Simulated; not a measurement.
# YbFe2Si2, PBE +U: a self-consistent calculation at fixed positions

Program: an electronic-structure code (development build), plane waves with its own PAW datasets. The cell is a known structure type with other elements put in, at an estimated volume. It was generated, and needn't be a real material.

## Input

Lengths are in Å, energies in eV and positions fractional. Keys for the starting density, mixing and convergence are left out.

```yaml
crystal:
  lattice:
    - [0.0, 4.02013997, 0.0]
    - [4.02013997, 0.0, 0.0]
    - [2.01007049, 2.01007049, -4.81870137]
  atoms:
    - { symbol: Yb, position: [0.0, 0.0, 0.0], spin: 1.0 }
    - { symbol: Fe, position: [0.75, 0.25, 0.5], spin: 4.0 }
    - { symbol: Fe, position: [0.25, 0.75, 0.5], spin: 4.0 }
    - { symbol: Si, position: [0.383, 0.383, 0.234], spin: 0.0 }
    - { symbol: Si, position: [0.617, 0.617, 0.766], spin: 0.0 }
kpoints:
  mp_grid: { grid: [5, 5, 4], shift: [0.0, 0.0, 0.5] }
magnetization:
  spin_polarized: true
scf:
  occupations: { method: fermi_dirac, width: 0.0105 }
  lower_state_search: full
hamiltonian:
  pseudopotentials: { kind: paw }
  xc: pbe
  hubbard:
    projectors: all-electron-ortho-atomic
    sites:
      - { species: Fe, l: d, u_eff: 3.06 }
      - { species: Yb, l: f, u_eff: 6.75 }
basis:
  ecutwfc: 420
```

## Result

- Free energy: -24024.7077 eV per cell, -4804.9415 eV per atom (its zero depends on the PAW datasets)
- Energy extrapolated to zero smearing: -24024.7073 eV per cell
- Valence electrons: 64
- k-points at the start of the run: 50 (the crystal's symmetry wasn't imposed)
- Spin: collinear
- Total spin moment of the cell: about 0.0 μB

Electrons near each atom are the smooth valence density's integral over a sphere (radii in Å: Yb 1.40, Fe 1.40, Si 1.40). The spheres may overlap, only waves up to 11 Å⁻¹ are summed, and the values aren't ionic charges. The spin moments are the program's own, from other spheres that don't overlap.

| Atom | Electrons | Spin moment, μB |
|---|---|---|
| Yb 1 | 22.23 | 0.00 |
| Fe 2 | 15.80 | -2.49 |
| Fe 3 | 15.80 | 2.49 |
| Si 4 | 3.83 | -0.01 |
| Si 5 | 3.83 | 0.01 |

Long-wave Fourier components of the smooth valence density, as its integral over the cell times exp(-iG·r), in electrons:

| h k l | d, Å | Re | Im |
|---|---|---|---|
| 0 0 1 | 4.819 | -6.92 | 0.01 |
| 0 1 1 | 3.710 | 15.8 | 0.02 |
| 1 0 1 | 3.710 | 15.8 | 0.00 |
| 0 1 0 | 3.710 | 15.8 | 0.02 |
| 1 0 0 | 3.710 | 15.8 | 0.00 |
| 1 -1 0 | 2.843 | -4.27 | -0.05 |
| 1 1 1 | 2.843 | -4.27 | 0.05 |
| 0 1 2 | 2.510 | 15.3 | -0.06 |
| 1 0 2 | 2.510 | 15.4 | 0.01 |
| 0 1 -1 | 2.510 | 15.3 | -0.05 |
| 1 0 -1 | 2.510 | 15.4 | -0.01 |
| 1 1 2 | 2.448 | 34.5 | -0.03 |
| 1 -1 1 | 2.448 | 34.5 | 0.02 |
| 1 -1 -1 | 2.448 | 34.5 | 0.03 |

This state isn't known to be the ground state.
